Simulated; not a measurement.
# Au3In2Lu2, r2SCAN: a self-consistent calculation at fixed positions

Program: an electronic-structure code (development build), plane waves with its own PAW datasets. The cell is a crystal's, with a point defect. It was generated, and needn't be a real material.

## Input

Lengths are in Å, energies in eV and positions fractional. Keys for the starting density, mixing and convergence are left out.

```yaml
crystal:
  lattice:
    - [-3.401466, 0.071659, 3.372585]
    - [3.506906, 0.028753, 3.478025]
    - [-0.042906, 6.958714, 0.100411]
  atoms:
    - { symbol: Au, position: [0.498052, 0.006644, 0.754425] }
    - { symbol: Au, position: [0.998069, 0.49566, 0.742082] }
    - { symbol: Au, position: [0.503729, 0.968177, 0.25651] }
    - { symbol: In, position: [0.002034, 0.002826, 0.999965] }
    - { symbol: In, position: [0.507585, 0.474732, 0.475973] }
    - { symbol: Lu, position: [0.007955, 0.990508, 0.499419] }
    - { symbol: Lu, position: [0.511786, 0.507036, 0.986588] }
kpoints:
  mp_grid: { grid: [4, 4, 3], shift: [0.5, 0.5, 0.0] }
magnetization:
  spin_polarized: false
scf:
  occupations: { method: fermi_dirac }
  lower_state_search: "off"
hamiltonian:
  pseudopotentials: { kind: paw }
  xc: r2scan
basis:
  ecutwfc: 500
```

## Result

- Free energy: -80206.4122 eV per cell, -11458.0589 eV per atom (its zero depends on the PAW datasets)
- Energy extrapolated to zero smearing: -80206.3588 eV per cell
- Valence electrons: 133
- k-points at the start of the run: 24
- Spin: not polarised

Electrons near each atom are the smooth valence density's integral over a sphere (radii in Å: Au 1.40, In 1.40, Lu 1.40). The spheres may overlap, only waves up to 11 Å⁻¹ are summed, and the values aren't ionic charges.

| Atom | Electrons |
|---|---|
| Au 1 | 17.92 |
| Au 2 | 17.92 |
| Au 3 | 17.93 |
| In 4 | 11.43 |
| In 5 | 11.43 |
| Lu 6 | 22.77 |
| Lu 7 | 22.77 |

Long-wave Fourier components of the smooth valence density, as its integral over the cell times exp(-iG·r), in electrons:

| h k l | d, Å | Re | Im |
|---|---|---|---|
| 0 0 1 | 6.956 | -1.04 | 17.3 |
| 0 1 0 | 4.939 | 15.5 | 2.45 |
| 1 0 0 | 4.788 | -15.5 | 1.23 |
| 0 1 1 | 4.050 | -16.7 | -13.6 |
| 0 1 -1 | 4.005 | -23.8 | 15.3 |
| 1 0 1 | 4.000 | -20.9 | 15.9 |
| 1 0 -1 | 3.891 | -21.3 | -11.9 |
| 0 0 2 | 3.478 | 13.9 | 6.31 |
| 1 -1 0 | 3.453 | 14.5 | -1.88 |
| 1 1 0 | 3.423 | 14.4 | -3.76 |
| 1 -1 1 | 3.109 | 3.99 | -9.23 |
| 1 1 1 | 3.108 | -1.00 | -15.2 |
| 1 -1 -1 | 3.077 | -1.91 | 14.9 |
| 1 1 -1 | 3.036 | 2.35 | 8.62 |

This state isn't known to be the ground state.
